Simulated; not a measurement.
# Mg2Ti2O6, PBE +U: a self-consistent calculation at fixed positions

Program: an electronic-structure code (development build), plane waves with its own PAW datasets. The cell matches entry 9011261 of the Crystallography Open Database, at 0.967 times its volume per atom.

## Input

Lengths are in Å, energies in eV and positions fractional. Keys for the starting density, mixing and convergence are left out.

```yaml
crystal:
  lattice:
    - [2.4995639, 1.44312458, 4.58206074]
    - [-2.4995639, 1.44312458, 4.58206074]
    - [0.0, -2.88624917, 4.58206074]
  atoms:
    - { symbol: Mg, position: [0.3557, 0.3557, 0.3557] }
    - { symbol: Mg, position: [0.6443, 0.6443, 0.6443] }
    - { symbol: Ti, position: [0.1451, 0.1451, 0.1451] }
    - { symbol: Ti, position: [0.8549, 0.8549, 0.8549] }
    - { symbol: O, position: [0.56226, 0.9519, 0.22489] }
    - { symbol: O, position: [0.22489, 0.56226, 0.9519] }
    - { symbol: O, position: [0.9519, 0.22489, 0.56226] }
    - { symbol: O, position: [0.43774, 0.0481, 0.77511] }
    - { symbol: O, position: [0.77511, 0.43774, 0.0481] }
    - { symbol: O, position: [0.0481, 0.77511, 0.43774] }
kpoints:
  mp_grid: { grid: [4, 4, 4], shift: [0.0, 0.0, 0.0] }
magnetization:
  spin_polarized: false
scf:
  occupations: { method: fermi_dirac }
hamiltonian:
  pseudopotentials: { kind: paw }
  xc: pbe
  hubbard:
    projectors: all-electron-ortho-atomic
    sites: [{ species: Ti, l: d, u_eff: 6.05 }]
basis:
  ecutwfc: 420
```

## Result

- Free energy: -12255.8082 eV per cell, -1225.5808 eV per atom (its zero depends on the PAW datasets)
- Energy extrapolated to zero smearing: -12255.8082 eV per cell
- Valence electrons: 80
- k-points at the start of the run: 14
- Spin: not polarised

Electrons near each atom are the smooth valence density's integral over a sphere (radii in Å: Mg 1.40, Ti 1.40, O 0.95). The spheres may overlap, only waves up to 11 Å⁻¹ are summed, and the values aren't ionic charges.

| Atom | Electrons |
|---|---|
| Mg 1 | 9.74 |
| Mg 2 | 9.74 |
| Ti 3 | 12.19 |
| Ti 4 | 12.19 |
| O 5 | 5.84 |
| O 6 | 5.84 |
| O 7 | 5.84 |
| O 8 | 5.84 |
| O 9 | 5.84 |
| O 10 | 5.84 |

Eigenvalues of the Hubbard occupation matrices (for one spin):

- Ti 3 3d: 0.15 0.15 0.15 0.30 0.30
- Ti 4 3d: 0.15 0.15 0.15 0.30 0.30

Long-wave Fourier components of the smooth valence density, as its integral over the cell times exp(-iG·r), in electrons:

| h k l | d, Å | Re | Im |
|---|---|---|---|
| 1 1 1 | 4.582 | -3.91 | 0.00 |
| 1 0 0 | 4.129 | 2.72 | 0.00 |
| 0 0 1 | 4.129 | 2.72 | 0.00 |
| 0 1 0 | 4.129 | 2.72 | 0.00 |
| 1 0 1 | 3.663 | -11.0 | 0.00 |
| 0 1 1 | 3.663 | -11.0 | 0.00 |
| 1 1 0 | 3.663 | -11.0 | 0.00 |
| 1 1 2 | 2.692 | -20.9 | 0.00 |
| 2 1 1 | 2.692 | -20.9 | 0.00 |
| 1 2 1 | 2.692 | -20.9 | 0.00 |
| 1 -1 0 | 2.500 | 13.8 | 0.00 |
| 0 1 -1 | 2.500 | 13.8 | 0.00 |
| 1 0 -1 | 2.500 | 13.8 | 0.00 |
| 2 1 2 | 2.321 | -0.57 | 0.00 |

This state isn't known to be the ground state.
